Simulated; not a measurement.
# Cr2Se2, r2SCAN: a self-consistent calculation at fixed positions

Program: an electronic-structure code (development build), plane waves with its own PAW datasets. The cell is a known structure type with other elements put in, at an estimated volume. It was generated, and needn't be a real material.

## Input

Lengths are in Å, energies in eV and positions fractional. Keys for the starting density, mixing and convergence are left out.

```yaml
crystal:
  lattice:
    - [5.59256348, 2.79628174, 2.79628174]
    - [2.79628174, 5.59256348, 2.79628174]
    - [2.79628174, 2.79628174, 5.59256348]
  symmetry: { detect: false, time_reversal: true }
  atoms:
    - { symbol: Cr, position: [0.0, 0.0, 0.0], spin: 3.0 }
    - { symbol: Cr, position: [0.5, 0.5, 0.5], spin: -3.0 }
    - { symbol: Se, position: [0.25, 0.25, 0.25] }
    - { symbol: Se, position: [0.75, 0.75, 0.75] }
kpoints:
  mp_grid: { grid: [5, 5, 5], shift: [0.0, 0.0, 0.0] }
magnetization:
  spin_polarized: true
scf:
  occupations: { method: fermi_dirac, width: 0.0393 }
hamiltonian:
  pseudopotentials: { kind: paw }
  xc: r2scan
basis:
  ecutwfc: 500
```

## Result

- Free energy: -17724.0797 eV per cell, -4431.0199 eV per atom (its zero depends on the PAW datasets)
- Energy extrapolated to zero smearing: -17724.0729 eV per cell
- Valence electrons: 60
- k-points at the start of the run: 63
- Spin: collinear
- Total spin moment of the cell: about -8.0 μB

Electrons near each atom are the smooth valence density's integral over a sphere (radii in Å: Cr 1.40, Se 1.40). The spheres may overlap, only waves up to 11 Å⁻¹ are summed, and the values aren't ionic charges. The spin moments are the program's own, from other spheres that don't overlap.

| Atom | Electrons | Spin moment, μB |
|---|---|---|
| Cr 1 | 12.76 | -3.83 |
| Cr 2 | 12.76 | -3.83 |
| Se 3 | 15.02 | 0.16 |
| Se 4 | 15.02 | 0.16 |

Long-wave Fourier components of the smooth valence density, as the integral over the cell of the density times exp(-iG·r), in electrons:

| h k l | d, Å | Re | Im |
|---|---|---|---|
| 0 1 1 | 3.229 | -3.27 | 0.00 |
| 1 1 0 | 3.229 | -3.27 | 0.00 |
| 2 2 2 | 3.229 | -3.27 | 0.00 |
| 1 0 1 | 3.229 | -3.27 | 0.00 |
| 1 1 2 | 2.796 | 38.6 | 0.00 |
| 1 2 1 | 2.796 | 38.6 | 0.00 |
| 2 1 1 | 2.796 | 38.6 | 0.00 |
| 1 0 -1 | 1.977 | 28.6 | 0.00 |
| 0 1 -1 | 1.977 | 28.6 | 0.00 |
| 1 -1 0 | 1.977 | 28.6 | 0.00 |
| 2 3 3 | 1.977 | 28.6 | 0.00 |
| 3 3 2 | 1.977 | 28.6 | 0.00 |
| 3 2 3 | 1.977 | 28.6 | 0.00 |
| 3 2 1 | 1.686 | -1.86 | 0.00 |

This state isn't known to be the ground state.
